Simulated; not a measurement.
# O4Cs2Nd2, PBE: a self-consistent calculation at fixed positions

Program: an electronic-structure code (development build), plane waves with its own PAW datasets. The cell matches entry 1534333 of the Crystallography Open Database, at 1.015 times its volume per atom.

## Input

Lengths are in Å, energies in eV and positions fractional. Keys for the starting density, mixing and convergence are left out.

```yaml
crystal:
  lattice:
    - [3.690666, 0.0, 0.0]
    - [-1.845333, 3.196215, 0.0]
    - [0.0, 0.0, 13.789742]
  atoms:
    - { symbol: O, position: [0.3333, 0.6667, 0.43] }
    - { symbol: O, position: [0.6666, 0.3333, 0.93] }
    - { symbol: O, position: [0.3333, 0.6667, 0.07] }
    - { symbol: O, position: [0.6667, 0.3334, 0.57] }
    - { symbol: Cs, position: [0.6667, 0.3333, 0.25] }
    - { symbol: Cs, position: [0.3334, 0.6667, 0.75] }
    - { symbol: Nd, position: [0.0, 0.0, 0.5] }
    - { symbol: Nd, position: [0.0, 0.0, 0.0] }
kpoints:
  mp_grid: { grid: [6, 6, 2], shift: [0.0, 0.0, 0.0] }
magnetization:
  spin_polarized: false
scf:
  occupations: { method: fermi_dirac }
  lower_state_search: "off"
hamiltonian:
  pseudopotentials: { kind: paw }
  xc: pbe
basis:
  ecutwfc: 420
```

## Result

- Free energy: -28279.7831 eV per cell, -3534.9729 eV per atom (its zero depends on the PAW datasets)
- Energy extrapolated to zero smearing: -28279.2077 eV per cell
- Valence electrons: 70
- k-points at the start of the run: 40
- Spin: not polarised

Electrons near each atom are the smooth valence density's integral over a sphere (radii in Å: O 0.95, Cs 1.40, Nd 1.40). The spheres may overlap, only waves up to 11 Å⁻¹ are summed, and the values aren't ionic charges.

| Atom | Electrons |
|---|---|
| O 1 | 5.63 |
| O 2 | 5.64 |
| O 3 | 5.64 |
| O 4 | 5.63 |
| Cs 5 | 6.73 |
| Cs 6 | 6.73 |
| Nd 7 | 11.69 |
| Nd 8 | 11.69 |

Long-wave Fourier components of the smooth valence density, as its integral over the cell times exp(-iG·r), in electrons:

| h k l | d, Å | Re | Im |
|---|---|---|---|
| 0 0 2 | 6.895 | 24.4 | 0.00 |
| 0 0 4 | 3.447 | 19.2 | 0.00 |
| 0 1 0 | 3.196 | 1.21 | 0.00 |
| 1 0 0 | 3.196 | 1.20 | 0.00 |
| 1 -1 0 | 3.196 | 1.20 | 0.00 |
| 0 1 1 | 3.114 | 1.42 | 0.00 |
| 0 1 -1 | 3.114 | -1.41 | 0.00 |
| 1 0 1 | 3.114 | -1.42 | 0.00 |
| 1 0 -1 | 3.114 | 1.42 | 0.00 |
| 1 -1 1 | 3.114 | 1.42 | 0.00 |
| 1 -1 -1 | 3.114 | -1.42 | 0.00 |
| 0 1 2 | 2.900 | 9.74 | 0.00 |
| 0 1 -2 | 2.900 | 9.73 | 0.00 |
| 1 0 2 | 2.900 | 9.74 | 0.00 |

This state isn't known to be the ground state.
